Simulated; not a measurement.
# Pb2Ag2Br2O2, Hartree-Fock: a self-consistent calculation at fixed positions

Program: an electronic-structure code (development build), plane waves with its own PAW datasets. The cell matches entry 1509154 of the Crystallography Open Database, at 1.000 times its volume per atom.

## Input

Lengths are in Å, energies in eV and positions fractional. Keys for the starting density, mixing and convergence are left out.

```yaml
crystal:
  lattice:
    - [3.981468, 0.0, 0.0]
    - [0.0, 3.981468, 0.0]
    - [0.0, 0.0, 11.0713]
  atoms:
    - { symbol: Pb, position: [0.25, 0.25, 0.8912] }
    - { symbol: Pb, position: [0.75, 0.75, 0.1088] }
    - { symbol: Ag, position: [0.25, 0.25, 0.3447] }
    - { symbol: Ag, position: [0.75, 0.75, 0.6553] }
    - { symbol: Br, position: [0.25, 0.25, 0.596] }
    - { symbol: Br, position: [0.75, 0.75, 0.404] }
    - { symbol: O, position: [0.75, 0.25, 0.0] }
    - { symbol: O, position: [0.25, 0.75, 0.0] }
kpoints:
  mp_grid: { grid: [3, 3, 1], shift: [0, 0, 0] }
magnetization:
  spin_polarized: false
scf:
  occupations: { method: cold, width: 0.2414 }
hamiltonian:
  pseudopotentials: { kind: paw }
  xc: hf
basis:
  ecutwfc: 420
```

## Result

The hybrid ran on the mesh above. Its free energy and density were then corrected to a 5×5×2 mesh, by adding the change that a PBE run showed between the two meshes.

- Free energy: -45217.0974 eV per cell, -5652.1372 eV per atom (its zero depends on the PAW datasets)
- Valence electrons: 92
- k-points at the start of the run: 3
- Spin: not polarised

Electrons near each atom are the smooth valence density's integral over a sphere (radii in Å: Pb 1.40, Ag 1.40, Br 1.40, O 0.95). The spheres may overlap, only waves up to 11 Å⁻¹ are summed, and the values aren't ionic charges.

| Atom | Electrons |
|---|---|
| Pb 1 | 11.85 |
| Pb 2 | 11.85 |
| Ag 3 | 17.86 |
| Ag 4 | 17.86 |
| Br 5 | 6.24 |
| Br 6 | 6.24 |
| O 7 | 5.79 |
| O 8 | 5.79 |

Long-wave Fourier components of the smooth valence density, as its integral over the cell times exp(-iG·r), in electrons:

| h k l | d, Å | Re | Im |
|---|---|---|---|
| 0 0 1 | 11.071 | 0.87 | 0.00 |
| 0 0 2 | 5.536 | 7.49 | 0.00 |
| 0 1 1 | 3.747 | -7.71 | 0.00 |
| 0 1 -1 | 3.747 | 7.71 | 0.00 |
| 1 0 1 | 3.747 | -7.71 | 0.00 |
| 1 0 -1 | 3.747 | 7.71 | 0.00 |
| 0 0 3 | 3.690 | 31.9 | 0.00 |
| 0 1 2 | 3.232 | 34.4 | 0.00 |
| 0 1 -2 | 3.232 | -34.4 | 0.00 |
| 1 0 2 | 3.232 | 34.4 | 0.00 |
| 1 0 -2 | 3.232 | -34.4 | 0.00 |
| 1 1 0 | 2.815 | -34.6 | 0.00 |
| 1 -1 0 | 2.815 | 34.6 | 0.00 |
| 0 0 4 | 2.768 | -25.1 | 0.00 |

This state isn't known to be the ground state.
